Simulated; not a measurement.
# WBa2ZnO6, PBEsol: a self-consistent calculation at fixed positions

Program: an electronic-structure code (development build), plane waves with its own PAW datasets. The cell is a slab in vacuum. It was generated, and needn't be a real material.

## Input

Lengths are in Å, energies in eV and positions fractional. Keys for the starting density, mixing and convergence are left out.

```yaml
crystal:
  lattice:
    - [8.30221, 0.0, 0.0]
    - [0.01423, 5.881291, 0.0]
    - [0.0, 0.0, 18.6414307]
  atoms:
    - { symbol: W, position: [0.110375, 0.12806, 0.45582232] }
    - { symbol: Ba, position: [0.367026, 0.639674, 0.45699087] }
    - { symbol: Ba, position: [0.859554, 0.602887, 0.46491945] }
    - { symbol: Zn, position: [0.609774, 0.118819, 0.45607641] }
    - { symbol: O, position: [0.117988, 0.320112, 0.52571092] }
    - { symbol: O, position: [0.32471, 0.109464, 0.45505579] }
    - { symbol: O, position: [0.609445, 0.376922, 0.53875536] }
    - { symbol: O, position: [0.885867, 0.102462, 0.4581672] }
    - { symbol: O, position: [0.613869, 0.834945, 0.54494421] }
    - { symbol: O, position: [0.124916, 0.884303, 0.53498712] }
kpoints:
  mp_grid: { grid: [2, 3, 1], shift: [0.5, 0.5, 0.0] }
magnetization:
  spin_polarized: false
scf:
  occupations: { method: fermi_dirac }
hamiltonian:
  pseudopotentials: { kind: paw }
  xc: pbesol
basis:
  ecutwfc: 420
efield:
  axis: 3
  dipole_correction: true
```

## Result

- Free energy: -28622.2470 eV per cell, -2862.2247 eV per atom (its zero depends on the PAW datasets)
- Energy extrapolated to zero smearing: -28622.1250 eV per cell
- Valence electrons: 82
- k-points at the start of the run: 3
- Spin: not polarised

Electrons near each atom are the smooth valence density's integral over a sphere (radii in Å: W 1.40, Ba 1.40, Zn 1.40, O 0.95). The spheres may overlap, only waves up to 11 Å⁻¹ are summed, and the values aren't ionic charges.

| Atom | Electrons |
|---|---|
| W 1 | 13.67 |
| Ba 2 | 7.32 |
| Ba 3 | 7.32 |
| Zn 4 | 10.95 |
| O 5 | 5.69 |
| O 6 | 5.71 |
| O 7 | 5.31 |
| O 8 | 5.63 |
| O 9 | 5.27 |
| O 10 | 5.44 |

Long-wave Fourier components of the smooth valence density, as its integral over the cell times exp(-iG·r), in electrons:

| h k l | d, Å | Re | Im |
|---|---|---|---|
| 0 0 1 | 18.641 | -78.0 | -9.15 |
| 0 0 2 | 9.321 | 67.0 | 16.3 |
| 1 0 0 | 8.302 | 1.81 | -2.38 |
| 1 0 1 | 7.584 | -3.24 | 1.06 |
| 1 0 -1 | 7.584 | -0.46 | 3.39 |
| 0 0 3 | 6.214 | -51.3 | -20.3 |
| 1 0 2 | 6.199 | 4.33 | 0.17 |
| 1 0 -2 | 6.199 | -0.37 | -3.86 |
| 0 1 0 | 5.881 | 15.2 | -13.2 |
| 0 1 1 | 5.609 | -18.7 | 8.81 |
| 0 1 -1 | 5.609 | -10.2 | 16.6 |
| 1 0 3 | 4.975 | -4.92 | -0.94 |
| 1 0 -3 | 4.975 | 0.38 | 3.84 |
| 0 1 2 | 4.974 | 20.2 | -3.86 |

This state isn't known to be the ground state.
